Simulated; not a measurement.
# Cl2Be2Cr2, a composed functional: a self-consistent calculation at fixed positions

Program: an electronic-structure code (development build), plane waves with its own PAW datasets. The cell is a known structure type with other elements put in, then strained and with its atoms displaced. It was generated, and needn't be a real material.

## Input

Lengths are in Å, energies in eV and positions fractional. Keys for the starting density, mixing and convergence are left out.

```yaml
crystal:
  lattice:
    - [3.923418, 0.000129, -9.4e-05]
    - [0.000107, 3.24639, -1.6e-05]
    - [-0.000187, -3.9e-05, 7.773947]
  atoms:
    - { symbol: Cl, position: [0.988879, 0.011069, 0.328299], spin: 0.0 }
    - { symbol: Cl, position: [0.488275, 0.536099, 0.691507], spin: 0.0 }
    - { symbol: Be, position: [0.03591, 0.971173, 0.96349], spin: 0.0 }
    - { symbol: Be, position: [0.508317, 0.510701, 0.044115], spin: 0.0 }
    - { symbol: Cr, position: [0.030525, 0.480533, 0.088588], spin: 3.0 }
    - { symbol: Cr, position: [0.485046, 0.020946, 0.886077], spin: 3.0 }
kpoints:
  mp_grid: { grid: [5, 6, 3], shift: [0, 0, 0] }
magnetization:
  spin_polarized: true
scf:
  occupations: { method: gaussian, width: 0.1592 }
hamiltonian:
  pseudopotentials: { kind: paw }
  xc:
    exchange: hjs_pbesol
    correlation: pbesol
    exx: { coeff: 0.164, omega: 0.263 }
basis:
  ecutwfc: 420
```

## Result

- Free energy: -9014.1726 eV per cell, -1502.3621 eV per atom (its zero depends on the PAW datasets)
- Energy extrapolated to zero smearing: -9014.1651 eV per cell
- Valence electrons: 46
- k-points at the start of the run: 46
- Spin: collinear
- Total spin moment of the cell: about 0.8 μB

Electrons near each atom are the smooth valence density's integral over a sphere (radii in Å: Cl 1.28, Be 1.31, Cr 1.40). The spheres may overlap, only waves up to 11 Å⁻¹ are summed, and the values aren't ionic charges. The spin moments are the program's own, from other spheres that don't overlap.

| Atom | Electrons | Spin moment, μB |
|---|---|---|
| Cl 1 | 6.18 | -0.03 |
| Cl 2 | 6.34 | 0.04 |
| Be 3 | 3.50 | -0.04 |
| Be 4 | 3.01 | 0.04 |
| Cr 5 | 14.00 | -1.60 |
| Cr 6 | 14.08 | 2.24 |

Long-wave Fourier components of the smooth valence density, as its integral over the cell times exp(-iG·r), in electrons:

| h k l | d, Å | Re | Im |
|---|---|---|---|
| 0 0 1 | 7.774 | 18.9 | 1.87 |
| 1 0 0 | 3.923 | -0.12 | -3.35 |
| 0 0 2 | 3.887 | 2.38 | 1.75 |
| 1 0 -1 | 3.503 | 0.18 | 16.5 |
| 1 0 1 | 3.503 | 0.59 | -21.8 |
| 0 1 0 | 3.246 | 0.07 | -1.74 |
| 0 1 -1 | 2.996 | -0.53 | -6.83 |
| 0 1 1 | 2.996 | -2.09 | 2.93 |
| 1 0 -2 | 2.761 | 4.19 | 10.6 |
| 1 0 2 | 2.761 | 2.31 | -12.6 |
| 0 0 3 | 2.591 | 0.79 | -2.40 |
| 1 1 0 | 2.501 | -10.7 | 0.39 |
| 1 -1 0 | 2.501 | -10.2 | 1.67 |
| 0 1 -2 | 2.492 | -2.70 | -20.2 |

This state isn't known to be the ground state.
